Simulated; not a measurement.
# Eu2Nb2I6, r2SCAN: a self-consistent calculation at fixed positions

Program: an electronic-structure code (development build), plane waves with its own PAW datasets. The cell is a known structure type with other elements put in, at an estimated volume. It was generated, and needn't be a real material.

## Input

Lengths are in Å, energies in eV and positions fractional. Keys for the starting density, mixing and convergence are left out.

```yaml
crystal:
  lattice:
    - [3.85322162, 6.67396952, 0.0]
    - [-3.85322162, 6.67396952, 0.0]
    - [-3.85322162, 2.22465156, 6.91573229]
  atoms:
    - { symbol: Eu, position: [0.275, 0.45, 0.825], spin: 7.0 }
    - { symbol: Eu, position: [0.775, 0.45, 0.325], spin: 7.0 }
    - { symbol: Nb, position: [0.0, 0.0, 0.0], spin: 1.0 }
    - { symbol: Nb, position: [0.5, 0.0, 0.5], spin: 1.0 }
    - { symbol: I, position: [0.1062, 0.179, 0.1743] }
    - { symbol: I, position: [0.7148, 0.9319, 0.1743] }
    - { symbol: I, position: [0.3533, 0.5405, 0.1743] }
    - { symbol: I, position: [0.2148, 0.179, 0.6743] }
    - { symbol: I, position: [0.8533, 0.9319, 0.6743] }
    - { symbol: I, position: [0.6062, 0.5405, 0.6743] }
kpoints:
  mp_grid: { grid: [3, 3, 3], shift: [0.0, 0.0, 0.5] }
magnetization:
  spin_polarized: true
scf:
  occupations: { method: fermi_dirac }
hamiltonian:
  pseudopotentials: { kind: paw }
  xc: r2scan
basis:
  ecutwfc: 500
```

## Result

- Free energy: -71862.0182 eV per cell, -7186.2018 eV per atom (its zero depends on the PAW datasets)
- Energy extrapolated to zero smearing: -71861.9413 eV per cell
- Valence electrons: 162
- k-points at the start of the run: 14 (the crystal's symmetry wasn't imposed)
- Spin: collinear
- Total spin moment of the cell: about 21.9 μB

Electrons near each atom are the smooth valence density's integral over a sphere (radii in Å: Eu 1.40, Nb 1.40, I 1.40). The spheres may overlap, only waves up to 11 Å⁻¹ are summed, and the values aren't ionic charges. The spin moments are the program's own, from other spheres that don't overlap.

| Atom | Electrons | Spin moment, μB |
|---|---|---|
| Eu 1 | 14.86 | 7.00 |
| Eu 2 | 14.86 | 7.00 |
| Nb 3 | 11.32 | 2.33 |
| Nb 4 | 11.32 | 2.33 |
| I 5 | 15.20 | 0.00 |
| I 6 | 15.20 | 0.00 |
| I 7 | 15.20 | 0.00 |
| I 8 | 15.20 | 0.00 |
| I 9 | 15.20 | 0.00 |
| I 10 | 15.20 | 0.00 |

Long-wave Fourier components of the smooth valence density, as its integral over the cell times exp(-iG·r), in electrons:

| h k l | d, Å | Re | Im |
|---|---|---|---|
| 0 1 0 | 5.613 | 5.39 | -15.3 |
| 1 0 -1 | 5.613 | 5.39 | -15.3 |
| 1 1 1 | 5.613 | 5.39 | 15.3 |
| 1 1 -1 | 4.095 | 27.2 | 18.6 |
| 0 1 2 | 4.095 | 27.2 | -18.6 |
| 1 0 1 | 4.095 | 27.2 | -18.6 |
| 1 -1 -1 | 3.853 | 6.42 | 0.00 |
| 1 2 1 | 3.853 | 6.42 | 0.00 |
| 2 1 0 | 3.853 | 6.42 | 0.00 |
| 0 0 2 | 3.458 | -36.6 | -37.7 |
| 1 -1 0 | 3.366 | 47.3 | 24.4 |
| 1 -1 -2 | 3.366 | -47.3 | 24.4 |
| 1 2 0 | 3.366 | -47.3 | 24.4 |
| 2 1 -1 | 3.366 | 47.3 | -24.4 |

This state isn't known to be the ground state.
